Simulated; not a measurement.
# CrS2AgSe, r2SCAN: a self-consistent calculation at fixed positions

Program: an electronic-structure code (development build), plane waves with its own PAW datasets. The cell is a crystal's, with a point defect. It was generated, and needn't be a real material.

## Input

Lengths are in Å, energies in eV and positions fractional. Keys for the starting density, mixing and convergence are left out.

```yaml
crystal:
  lattice:
    - [3.823092, -0.103739, 0.056948]
    - [-2.001387, 3.319138, -0.022711]
    - [-1.830019, 1.153984, 7.451746]
  atoms:
    - { symbol: Cr, position: [0.964814, 0.006663, 0.011923] }
    - { symbol: S, position: [0.717634, 0.363519, 0.176806] }
    - { symbol: S, position: [0.321188, 0.741272, 0.833775] }
    - { symbol: Ag, position: [0.143342, 0.829549, 0.474777] }
    - { symbol: Se, position: [0.394652, 0.462214, 0.247408] }
kpoints:
  mp_grid: { grid: [6, 6, 3], shift: [0.0, 0.5, 0.0] }
magnetization:
  spin_polarized: false
scf:
  occupations: { method: fermi_dirac }
  lower_state_search: "off"
hamiltonian:
  pseudopotentials: { kind: paw }
  xc: r2scan
basis:
  ecutwfc: 500
```

## Result

- Free energy: -18269.1914 eV per cell, -3653.8383 eV per atom (its zero depends on the PAW datasets)
- Energy extrapolated to zero smearing: -18269.1027 eV per cell
- Valence electrons: 61
- k-points at the start of the run: 54
- Spin: not polarised

Electrons near each atom are the smooth valence density's integral over a sphere (radii in Å: Cr 1.40, S 1.32, Ag 1.40, Se 1.40). The spheres may overlap, only waves up to 11 Å⁻¹ are summed, and the values aren't ionic charges.

| Atom | Electrons |
|---|---|
| Cr 1 | 13.43 |
| S 2 | 6.86 |
| S 3 | 5.29 |
| Ag 4 | 18.02 |
| Se 5 | 16.31 |

Long-wave Fourier components of the smooth valence density, as its integral over the cell times exp(-iG·r), in electrons:

| h k l | d, Å | Re | Im |
|---|---|---|---|
| 0 0 1 | 7.476 | 0.74 | -18.6 |
| 0 0 2 | 3.738 | 8.00 | 2.83 |
| 1 -1 -1 | 3.327 | 13.3 | 25.7 |
| 1 -1 0 | 3.255 | 10.4 | -6.03 |
| 0 1 0 | 3.227 | 3.05 | 9.30 |
| 1 0 0 | 3.199 | 6.95 | -14.9 |
| 0 1 1 | 3.138 | -2.90 | -0.58 |
| 1 0 -1 | 3.072 | 4.11 | 5.76 |
| 1 -1 -2 | 2.862 | -4.94 | -8.29 |
| 1 0 1 | 2.826 | -3.42 | 17.1 |
| 0 1 -1 | 2.815 | 6.51 | -20.2 |
| 1 -1 1 | 2.729 | 11.7 | 3.10 |
| 0 1 2 | 2.645 | 18.0 | 13.3 |
| 1 0 -2 | 2.582 | 17.2 | -1.63 |

This state isn't known to be the ground state.
